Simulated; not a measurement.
# BaCoO3, r2SCAN: a self-consistent calculation at fixed positions

Program: an electronic-structure code (development build), plane waves with its own PAW datasets. The cell is a known structure type with other elements put in, at an estimated volume. It was generated, and needn't be a real material.

## Input

Lengths are in Å, energies in eV and positions fractional. Keys for the starting density, mixing and convergence are left out.

```yaml
crystal:
  lattice:
    - [3.9978757, 0.0, 0.0]
    - [0.01095434, 3.9978554, 0.0]
    - [0.01095434, 0.0109249, 3.99784525]
  atoms:
    - { symbol: Ba, position: [0.0, 0.0, 0.0] }
    - { symbol: Co, position: [0.4847, 0.4847, 0.4847] }
    - { symbol: O, position: [0.5088, 0.5088, 0.0183] }
    - { symbol: O, position: [0.0183, 0.5088, 0.5088] }
    - { symbol: O, position: [0.5088, 0.0183, 0.5088] }
kpoints:
  mp_grid: { grid: [5, 5, 5], shift: [0.5, 0.5, 0.5] }
magnetization:
  spin_polarized: false
scf:
  occupations: { method: cold, width: 0.0745 }
  lower_state_search: "off"
hamiltonian:
  pseudopotentials: { kind: paw }
  xc: r2scan
basis:
  ecutwfc: 500
```

## Result

- Free energy: -12802.5343 eV per cell, -2560.5069 eV per atom (its zero depends on the PAW datasets)
- Energy extrapolated to zero smearing: -12802.5343 eV per cell
- Valence electrons: 45
- k-points at the start of the run: 19
- Spin: not polarised

Electrons near each atom are the smooth valence density's integral over a sphere (radii in Å: Ba 1.40, Co 1.39, O 0.95). The spheres may overlap, only waves up to 11 Å⁻¹ are summed, and the values aren't ionic charges.

| Atom | Electrons |
|---|---|
| Ba 1 | 7.40 |
| Co 2 | 17.14 |
| O 3 | 5.62 |
| O 4 | 5.62 |
| O 5 | 5.62 |

Long-wave Fourier components of the smooth valence density, as its integral over the cell times exp(-iG·r), in electrons:

| h k l | d, Å | Re | Im |
|---|---|---|---|
| 0 1 0 | 3.998 | -13.7 | -1.37 |
| 1 0 0 | 3.998 | -13.7 | -1.37 |
| 0 0 1 | 3.998 | -13.7 | -1.37 |
| 1 1 0 | 2.831 | 10.6 | 3.33 |
| 0 1 1 | 2.831 | 10.6 | 3.33 |
| 1 0 1 | 2.831 | 10.6 | 3.33 |
| 0 1 -1 | 2.823 | 10.7 | 0.00 |
| 1 0 -1 | 2.823 | 10.7 | 0.00 |
| 1 -1 0 | 2.823 | 10.7 | 0.00 |
| 1 1 1 | 2.314 | 2.10 | -5.54 |
| 1 1 -1 | 2.306 | 1.90 | -1.86 |
| 1 -1 1 | 2.306 | 1.90 | -1.86 |
| 1 -1 -1 | 2.306 | 1.90 | 1.86 |
| 0 2 0 | 1.999 | 19.1 | 0.47 |

This state isn't known to be the ground state.
